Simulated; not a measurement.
# Pb2Yb2, PBE: a self-consistent calculation at fixed positions

Program: an electronic-structure code (development build), plane waves with its own PAW datasets. The cell matches entry 1537924 of the Crystallography Open Database, at 1.035 times its volume per atom.

## Input

Lengths are in Å, energies in eV and positions fractional. Keys for the starting density, mixing and convergence are left out.

```yaml
crystal:
  lattice:
    - [5.143729, 0.0, 0.0]
    - [0.0, 5.143729, 0.0]
    - [0.0, 0.0, 4.494314]
  atoms:
    - { symbol: Pb, position: [0.0, 0.0, 0.0] }
    - { symbol: Pb, position: [0.5, 0.5, 0.0] }
    - { symbol: Yb, position: [0.0, 0.5, 0.5] }
    - { symbol: Yb, position: [0.5, 0.0, 0.5] }
kpoints:
  mp_grid: { grid: [4, 4, 4], shift: [0.0, 0.0, 0.0] }
magnetization:
  spin_polarized: false
scf:
  occupations: { method: methfessel_paxton, width: 0.0117 }
  lower_state_search: "off"
hamiltonian:
  pseudopotentials: { kind: paw }
  xc: pbe
basis:
  ecutwfc: 420
```

## Result

- Free energy: -51404.7969 eV per cell, -12851.1992 eV per atom (its zero depends on the PAW datasets)
- Energy extrapolated to zero smearing: -51404.7969 eV per cell
- Valence electrons: 76
- k-points at the start of the run: 18
- Spin: not polarised

Electrons near each atom are the smooth valence density's integral over a sphere (radii in Å: Pb 1.40, Yb 1.40). The spheres may overlap, only waves up to 11 Å⁻¹ are summed, and the values aren't ionic charges.

| Atom | Electrons |
|---|---|
| Pb 1 | 12.08 |
| Pb 2 | 12.08 |
| Yb 3 | 22.00 |
| Yb 4 | 22.00 |

Long-wave Fourier components of the smooth valence density, as its integral over the cell times exp(-iG·r), in electrons:

| h k l | d, Å | Re | Im |
|---|---|---|---|
| 0 0 1 | 4.494 | -18.8 | 0.00 |
| 1 1 0 | 3.637 | -18.3 | 0.00 |
| 1 -1 0 | 3.637 | -18.3 | 0.00 |
| 1 1 1 | 2.827 | 45.7 | 0.00 |
| 1 1 -1 | 2.827 | 45.7 | 0.00 |
| 1 -1 1 | 2.827 | 45.7 | 0.00 |
| 1 -1 -1 | 2.827 | 45.7 | 0.00 |
| 0 2 0 | 2.572 | 42.3 | 0.00 |
| 2 0 0 | 2.572 | 42.3 | 0.00 |
| 0 0 2 | 2.247 | 36.8 | 0.00 |
| 0 2 1 | 2.232 | -16.6 | 0.00 |
| 0 2 -1 | 2.232 | -16.6 | 0.00 |
| 2 0 1 | 2.232 | -16.6 | 0.00 |
| 2 0 -1 | 2.232 | -16.6 | 0.00 |

This state isn't known to be the ground state.
